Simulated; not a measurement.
# Ag2P2Cl2H2, a composed functional: a self-consistent calculation at fixed positions

Program: an electronic-structure code (development build), plane waves with its own PAW datasets. The cell is a known structure type with other elements put in, at an estimated volume. It was generated, and needn't be a real material.

## Input

Lengths are in Å, energies in eV and positions fractional. Keys for the starting density, mixing and convergence are left out.

```yaml
crystal:
  lattice:
    - [3.756704, 0.0, 0.0]
    - [-1.878352, 3.253401, 0.0]
    - [0.0, 0.0, 10.487056]
  atoms:
    - { symbol: Ag, position: [0.3333, 0.6667, 0.00791] }
    - { symbol: Ag, position: [0.6666, 0.3333, 0.50791] }
    - { symbol: P, position: [0.0, 0.0, 0.0892] }
    - { symbol: P, position: [0.0, 0.0, 0.5892] }
    - { symbol: Cl, position: [0.3333, 0.6667, 0.3433] }
    - { symbol: Cl, position: [0.6666, 0.3333, 0.8433] }
    - { symbol: H, position: [0.0, 0.0, 0.18] }
    - { symbol: H, position: [0.0, 0.0, 0.68] }
kpoints:
  mp_grid: { grid: [4, 4, 1], shift: [0, 0, 0] }
magnetization:
  spin_polarized: false
scf:
  occupations: { method: fermi_dirac }
hamiltonian:
  pseudopotentials: { kind: paw }
  xc: { exchange: pbesol, correlation: pbesol, exx: { coeff: 0.108 } }
basis:
  ecutwfc: 420
```

## Result

The hybrid ran on the mesh above. Its free energy and density were then corrected to a 6×6×2 mesh, by adding the change that a PBEsol run showed between the two meshes.

- Free energy: -18694.5665 eV per cell, -2336.8208 eV per atom (its zero depends on the PAW datasets)
- Valence electrons: 64
- k-points at the start of the run: 7
- Spin: not polarised

Electrons near each atom are the smooth valence density's integral over a sphere (radii in Å: Ag 1.40, P 1.39, Cl 1.28, H 0.66). The spheres may overlap, only waves up to 11 Å⁻¹ are summed, and the values aren't ionic charges.

| Atom | Electrons |
|---|---|
| Ag 1 | 18.32 |
| Ag 2 | 18.32 |
| P 3 | 5.29 |
| P 4 | 5.29 |
| Cl 5 | 6.17 |
| Cl 6 | 6.17 |
| H 7 | 1.21 |
| H 8 | 1.21 |

Long-wave Fourier components of the smooth valence density, as its integral over the cell times exp(-iG·r), in electrons:

| h k l | d, Å | Re | Im |
|---|---|---|---|
| 0 0 2 | 5.244 | 30.0 | -0.54 |
| 1 0 0 | 3.253 | -11.6 | -0.01 |
| 1 -1 0 | 3.253 | -11.6 | -0.01 |
| 0 1 0 | 3.253 | -11.6 | 0.00 |
| 1 0 1 | 3.107 | -6.49 | -18.7 |
| 1 0 -1 | 3.107 | 6.50 | -18.7 |
| 1 -1 1 | 3.107 | 6.49 | 18.7 |
| 1 -1 -1 | 3.107 | -6.50 | 18.7 |
| 0 1 1 | 3.107 | 6.50 | 18.7 |
| 0 1 -1 | 3.107 | -6.50 | 18.7 |
| 1 0 2 | 2.764 | -10.1 | -5.25 |
| 1 0 -2 | 2.764 | -10.1 | 5.24 |
| 1 -1 2 | 2.764 | -10.1 | -5.25 |
| 1 -1 -2 | 2.764 | -10.1 | 5.24 |

This state isn't known to be the ground state.
